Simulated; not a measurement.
# LaBAl2Ru2, r2SCAN: a self-consistent calculation at fixed positions

Program: an electronic-structure code (development build), plane waves with its own PAW datasets. The cell is strained, with displaced atoms. It was generated, and needn't be a real material.

## Input

Lengths are in Å, energies in eV and positions fractional. Keys for the starting density, mixing and convergence are left out.

```yaml
crystal:
  lattice:
    - [4.397523, 0.08178, -0.094333]
    - [0.08178, 4.194785, 0.015883]
    - [-0.126837, 0.021356, 5.878933]
  atoms:
    - { symbol: La, position: [0.992972, 0.999927, 0.493014] }
    - { symbol: B, position: [0.991261, 0.00839, 0.993687] }
    - { symbol: Al, position: [0.488043, 0.497331, 0.250114] }
    - { symbol: Al, position: [0.500189, 0.499963, 0.742403] }
    - { symbol: Ru, position: [0.99018, 0.49732, 0.002495] }
    - { symbol: Ru, position: [0.496961, 0.999072, 0.99642] }
kpoints:
  mp_grid: { grid: [4, 4, 3], shift: [0.5, 0.5, 0.5] }
magnetization:
  spin_polarized: false
scf:
  occupations: { method: fermi_dirac }
  lower_state_search: "off"
hamiltonian:
  pseudopotentials: { kind: paw }
  xc: r2scan
basis:
  ecutwfc: 500
```

## Result

- Free energy: -19287.1696 eV per cell, -3214.5283 eV per atom (its zero depends on the PAW datasets)
- Energy extrapolated to zero smearing: -19287.1263 eV per cell
- Valence electrons: 52
- k-points at the start of the run: 24
- Spin: not polarised

Electrons near each atom are the smooth valence density's integral over a sphere (radii in Å: La 1.40, B 1.15, Al 1.40, Ru 1.40). The spheres may overlap, only waves up to 11 Å⁻¹ are summed, and the values aren't ionic charges.

| Atom | Electrons |
|---|---|
| La 1 | 8.14 |
| B 2 | 2.97 |
| Al 3 | 2.24 |
| Al 4 | 2.21 |
| Ru 5 | 15.35 |
| Ru 6 | 15.30 |

Long-wave Fourier components of the smooth valence density, as its integral over the cell times exp(-iG·r), in electrons:

| h k l | d, Å | Re | Im |
|---|---|---|---|
| 0 0 1 | 5.875 | 22.1 | -0.17 |
| 1 0 0 | 4.392 | 5.71 | 0.83 |
| 0 1 0 | 4.192 | 5.60 | -0.27 |
| 1 0 -1 | 3.593 | -3.39 | 0.94 |
| 1 0 1 | 3.447 | -3.28 | -0.23 |
| 0 1 1 | 3.427 | -3.22 | 0.06 |
| 0 1 -1 | 3.399 | -3.15 | -0.49 |
| 1 1 0 | 3.092 | -13.2 | -0.80 |
| 1 -1 0 | 2.976 | -13.0 | -0.20 |
| 0 0 2 | 2.937 | 22.9 | 0.52 |
| 1 1 -1 | 2.764 | -20.1 | -0.91 |
| 1 1 1 | 2.710 | -19.5 | -1.21 |
| 1 -1 -1 | 2.694 | -19.5 | -0.35 |
| 1 -1 1 | 2.618 | -18.7 | -0.64 |

This state isn't known to be the ground state.
